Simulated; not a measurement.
# Cl4Se4Nb2, PBE: a self-consistent calculation at fixed positions

Program: an electronic-structure code (development build), plane waves with its own PAW datasets. The cell is strained, with displaced atoms. It was generated, and needn't be a real material.

## Input

Lengths are in Å, energies in eV and positions fractional. Keys for the starting density, mixing and convergence are left out.

```yaml
crystal:
  lattice:
    - [6.400315, -0.141853, -0.061707]
    - [-3.323531, 6.091581, 0.131648]
    - [-2.767728, 2.056368, 6.696482]
  atoms:
    - { symbol: Cl, position: [0.574315, 0.37023, 0.20842] }
    - { symbol: Cl, position: [0.42059, 0.666212, 0.771491] }
    - { symbol: Se, position: [0.87962, 0.126908, 0.654339] }
    - { symbol: Se, position: [0.100351, 0.861482, 0.364466] }
    - { symbol: Cl, position: [0.181984, 0.485272, 0.218453] }
    - { symbol: Cl, position: [0.85238, 0.476719, 0.804426] }
    - { symbol: Se, position: [0.236262, 0.030197, 0.823414] }
    - { symbol: Se, position: [0.756625, 0.99611, 0.135773] }
    - { symbol: Nb, position: [0.122082, 0.265012, 0.027232] }
    - { symbol: Nb, position: [0.842296, 0.755218, 0.974869] }
kpoints:
  mp_grid: { grid: [4, 3, 3], shift: [0.0, 0.5, 0.0] }
magnetization:
  spin_polarized: false
scf:
  occupations: { method: fermi_dirac }
  lower_state_search: "off"
hamiltonian:
  pseudopotentials: { kind: paw }
  xc: pbe
basis:
  ecutwfc: 420
```

## Result

- Free energy: -35305.9243 eV per cell, -3530.5924 eV per atom (its zero depends on the PAW datasets)
- Energy extrapolated to zero smearing: -35305.8752 eV per cell
- Valence electrons: 118
- k-points at the start of the run: 19
- Spin: not polarised

Electrons near each atom are the smooth valence density's integral over a sphere (radii in Å: Cl 1.28, Se 1.40, Nb 1.40). The spheres may overlap, only waves up to 11 Å⁻¹ are summed, and the values aren't ionic charges.

| Atom | Electrons |
|---|---|
| Cl 1 | 6.24 |
| Cl 2 | 6.23 |
| Se 3 | 14.92 |
| Se 4 | 14.80 |
| Cl 5 | 6.26 |
| Cl 6 | 6.23 |
| Se 7 | 14.92 |
| Se 8 | 15.11 |
| Nb 9 | 11.37 |
| Nb 10 | 11.12 |

Long-wave Fourier components of the smooth valence density, as its integral over the cell times exp(-iG·r), in electrons:

| h k l | d, Å | Re | Im |
|---|---|---|---|
| 0 0 1 | 6.636 | 25.6 | 2.85 |
| 0 1 0 | 5.736 | 28.0 | -2.20 |
| 1 -1 -1 | 5.448 | 14.3 | 7.10 |
| 1 0 0 | 5.423 | 32.0 | 2.04 |
| 0 1 1 | 5.183 | 5.94 | 1.35 |
| 1 -1 0 | 5.084 | 16.7 | 4.66 |
| 1 0 -1 | 4.721 | -2.31 | 3.97 |
| 1 0 1 | 3.820 | 1.82 | 5.34 |
| 0 1 -1 | 3.807 | -7.45 | -6.47 |
| 1 -1 -2 | 3.673 | -36.6 | 1.65 |
| 1 -2 -1 | 3.465 | -0.46 | -5.82 |
| 1 -1 1 | 3.350 | 12.1 | 4.71 |
| 0 1 2 | 3.343 | -23.0 | 0.78 |
| 1 1 0 | 3.332 | 13.5 | 0.95 |

This state isn't known to be the ground state.
